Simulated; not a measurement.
# ZnAl2Se4, PBE0: a self-consistent calculation at fixed positions

Program: an electronic-structure code (development build), plane waves with its own PAW datasets. The cell is strained, with displaced atoms. It was generated, and needn't be a real material.

## Input

Lengths are in Å, energies in eV and positions fractional. Keys for the starting density, mixing and convergence are left out.

```yaml
crystal:
  lattice:
    - [-0.054279, 5.497989, -0.035183]
    - [5.421405, -0.054279, -0.028478]
    - [2.711767, 2.756699, -5.383194]
  atoms:
    - { symbol: Zn, position: [0.989414, 0.005194, 0.999535] }
    - { symbol: Al, position: [0.752462, 0.265724, 0.493207] }
    - { symbol: Se, position: [0.376296, 0.399379, 0.736505] }
    - { symbol: Se, position: [0.613479, 0.109041, 0.254963] }
    - { symbol: Se, position: [0.874399, 0.864057, 0.746742] }
    - { symbol: Se, position: [0.126401, 0.619051, 0.250488] }
    - { symbol: Al, position: [0.51481, 0.494091, 0.984458] }
kpoints:
  mp_grid: { grid: [2, 2, 2], shift: [0, 0, 0] }
magnetization:
  spin_polarized: false
scf:
  occupations: { method: methfessel_paxton, width: 0.0928 }
hamiltonian:
  pseudopotentials: { kind: paw }
  xc: pbe0
basis:
  ecutwfc: 420
```

## Result

The hybrid ran on the mesh above. Its free energy and density were then corrected to a 4×4×4 mesh, by adding the change that a PBE run showed between the two meshes.

- Free energy: -26283.2310 eV per cell, -3754.7473 eV per atom (its zero depends on the PAW datasets)
- Valence electrons: 82
- k-points at the start of the run: 8
- Spin: not polarised

Electrons near each atom are the smooth valence density's integral over a sphere (radii in Å: Zn 1.40, Al 1.40, Se 1.40). The spheres may overlap, only waves up to 11 Å⁻¹ are summed, and the values aren't ionic charges.

| Atom | Electrons |
|---|---|
| Zn 1 | 11.49 |
| Al 2 | 2.36 |
| Se 3 | 15.27 |
| Se 4 | 15.24 |
| Se 5 | 15.28 |
| Se 6 | 15.27 |
| Al 7 | 2.45 |

Long-wave Fourier components of the smooth valence density, as its integral over the cell times exp(-iG·r), in electrons:

| h k l | d, Å | Re | Im |
|---|---|---|---|
| 0 0 1 | 5.351 | 8.49 | 0.05 |
| 1 0 1 | 4.916 | 8.67 | 0.26 |
| 1 0 0 | 4.864 | 7.85 | 1.57 |
| 0 1 1 | 4.856 | 7.63 | -0.91 |
| 0 1 0 | 4.815 | 7.06 | 1.08 |
| 1 -1 0 | 3.899 | 9.16 | 2.65 |
| 1 1 1 | 3.821 | 9.23 | 2.33 |
| 1 -1 1 | 3.153 | 8.91 | 45.8 |
| 1 -1 -1 | 3.149 | 8.99 | -44.4 |
| 1 1 2 | 3.135 | 12.6 | -44.5 |
| 1 1 0 | 3.086 | 8.31 | 44.4 |
| 1 0 2 | 3.010 | 7.19 | 1.89 |
| 0 1 2 | 2.995 | 8.69 | -1.39 |
| 1 0 -1 | 2.975 | 9.41 | 0.16 |

This state isn't known to be the ground state.
